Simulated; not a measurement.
# Ag6Pt2H, r2SCAN: a self-consistent calculation at fixed positions

Program: an electronic-structure code (development build), plane waves with its own PAW datasets. The cell is a crystal's, with a point defect. It was generated, and needn't be a real material.

## Input

Lengths are in Å, energies in eV and positions fractional. Keys for the starting density, mixing and convergence are left out.

```yaml
crystal:
  lattice:
    - [7.87862, 0.000137, -0.002514]
    - [6.9e-05, 3.938869, -0.000389]
    - [-0.001257, -0.000389, 3.939152]
  atoms:
    - { symbol: Ag, position: [0.997502, 0.483932, 0.508949] }
    - { symbol: Ag, position: [0.508878, 0.496474, 0.555583] }
    - { symbol: Ag, position: [0.253154, 0.009431, 0.460281] }
    - { symbol: Ag, position: [0.749736, 0.011392, 0.534249] }
    - { symbol: Ag, position: [0.256241, 0.467523, 0.036398] }
    - { symbol: Ag, position: [0.745608, 0.496964, 0.992785] }
    - { symbol: Pt, position: [0.971417, 0.980044, 0.020249] }
    - { symbol: Pt, position: [0.498218, 0.021776, 0.975149] }
    - { symbol: H, position: [0.956975, 0.078024, 0.514313] }
kpoints:
  mp_grid: { grid: [3, 5, 5], shift: [0.5, 0.5, 0.5] }
magnetization:
  spin_polarized: false
scf:
  occupations: { method: fermi_dirac }
  lower_state_search: "off"
hamiltonian:
  pseudopotentials: { kind: paw }
  xc: r2scan
basis:
  ecutwfc: 500
```

## Result

- Free energy: -70710.4315 eV per cell, -7856.7146 eV per atom (its zero depends on the PAW datasets)
- Energy extrapolated to zero smearing: -70710.4041 eV per cell
- Valence electrons: 151
- k-points at the start of the run: 38
- Spin: not polarised

Electrons near each atom are the smooth valence density's integral over a sphere (radii in Å: Ag 1.40, Pt 1.40, H 0.66). The spheres may overlap, only waves up to 11 Å⁻¹ are summed, and the values aren't ionic charges.

| Atom | Electrons |
|---|---|
| Ag 1 | 18.46 |
| Ag 2 | 18.44 |
| Ag 3 | 18.33 |
| Ag 4 | 18.59 |
| Ag 5 | 18.34 |
| Ag 6 | 18.47 |
| Pt 7 | 17.21 |
| Pt 8 | 17.21 |
| H 9 | 0.76 |

Long-wave Fourier components of the smooth valence density, as the integral over the cell of the density times exp(-iG·r), in electrons:

| h k l | d, Å | Re | Im |
|---|---|---|---|
| 1 0 0 | 7.879 | -0.97 | 4.30 |
| 2 0 0 | 3.939 | -3.17 | 5.07 |
| 0 0 1 | 3.939 | -2.49 | 3.16 |
| 0 1 0 | 3.939 | -2.19 | -7.56 |
| 1 0 -1 | 3.524 | 8.03 | 8.48 |
| 1 1 0 | 3.523 | -1.51 | 2.85 |
| 1 -1 0 | 3.523 | 3.64 | -1.04 |
| 1 0 1 | 3.522 | -12.5 | -6.08 |
| 2 0 -1 | 2.786 | -5.62 | -3.57 |
| 0 1 -1 | 2.786 | -4.09 | 3.29 |
| 2 1 0 | 2.785 | -4.17 | 7.45 |
| 2 -1 0 | 2.785 | -4.04 | 2.89 |
| 0 1 1 | 2.785 | -4.03 | -2.13 |
| 2 0 1 | 2.785 | -3.24 | 11.9 |

This state isn't known to be the ground state.
